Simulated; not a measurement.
# O6KBiAs4, PBE: a self-consistent calculation at fixed positions

Program: an electronic-structure code (development build), plane waves with its own PAW datasets. The cell is a crystal's, with a point defect. It was generated, and needn't be a real material.

## Input

Lengths are in Å, energies in eV and positions fractional. Keys for the starting density, mixing and convergence are left out.

```yaml
crystal:
  lattice:
    - [5.296092, -0.077373, -0.149101]
    - [-2.715053, 4.569271, 0.068107]
    - [-0.252098, -0.012579, 8.966984]
  atoms:
    - { symbol: O, position: [0.511689, 0.025907, 0.322586] }
    - { symbol: O, position: [0.500911, 0.512769, 0.318489] }
    - { symbol: O, position: [0.018945, 0.507094, 0.317803] }
    - { symbol: O, position: [0.005268, 0.501344, 0.678337] }
    - { symbol: O, position: [0.479836, 0.498811, 0.671694] }
    - { symbol: O, position: [0.489106, 0.999825, 0.690884] }
    - { symbol: K, position: [0.025296, 0.007785, 0.509057] }
    - { symbol: Bi, position: [0.008396, 0.001202, 0.003404] }
    - { symbol: As, position: [0.331297, 0.668936, 0.198913] }
    - { symbol: As, position: [0.670193, 0.363363, 0.206716] }
    - { symbol: As, position: [0.384995, 0.677451, 0.799317] }
    - { symbol: As, position: [0.680649, 0.32834, 0.799494] }
kpoints:
  mp_grid: { grid: [4, 4, 2], shift: [0.5, 0.0, 0.5] }
magnetization:
  spin_polarized: false
scf:
  occupations: { method: cold, width: 0.1999 }
  lower_state_search: "off"
hamiltonian:
  pseudopotentials: { kind: paw }
  xc: pbe
total_charge: 1
basis:
  ecutwfc: 420
```

## Result

- Free energy: -36767.3798 eV per cell, -3063.9483 eV per atom (its zero depends on the PAW datasets)
- Energy extrapolated to zero smearing: -36767.3802 eV per cell
- Valence electrons: 119
- k-points at the start of the run: 16
- Spin: not polarised

Electrons near each atom are the smooth valence density's integral over a sphere (radii in Å: O 0.95, K 1.40, Bi 1.40, As 1.40). The spheres may overlap, only waves up to 11 Å⁻¹ are summed, and the values aren't ionic charges.

| Atom | Electrons |
|---|---|
| O 1 | 5.62 |
| O 2 | 5.72 |
| O 3 | 5.71 |
| O 4 | 5.60 |
| O 5 | 5.67 |
| O 6 | 5.78 |
| K 7 | 7.78 |
| Bi 8 | 12.62 |
| As 9 | 14.73 |
| As 10 | 14.84 |
| As 11 | 14.93 |
| As 12 | 14.62 |

Long-wave Fourier components of the smooth valence density, as its integral over the cell times exp(-iG·r), in electrons:

| h k l | d, Å | Re | Im |
|---|---|---|---|
| 0 0 1 | 8.956 | 7.38 | 0.05 |
| 1 -1 0 | 4.627 | -14.1 | 0.46 |
| 0 1 0 | 4.529 | -18.0 | 1.01 |
| 1 0 0 | 4.509 | -19.0 | -0.03 |
| 0 0 2 | 4.478 | -41.8 | -0.62 |
| 1 -1 -1 | 4.192 | 4.70 | 0.67 |
| 1 0 -1 | 4.111 | 2.28 | 3.54 |
| 0 1 -1 | 4.048 | 0.68 | -1.83 |
| 0 1 1 | 4.035 | 2.26 | 4.27 |
| 1 -1 1 | 4.034 | -1.27 | 0.65 |
| 1 0 1 | 3.949 | -0.98 | -0.53 |
| 1 -1 -2 | 3.296 | 36.1 | 0.30 |
| 1 0 -2 | 3.260 | 40.8 | -0.23 |
| 0 1 -2 | 3.191 | 34.7 | -1.97 |

This state isn't known to be the ground state.
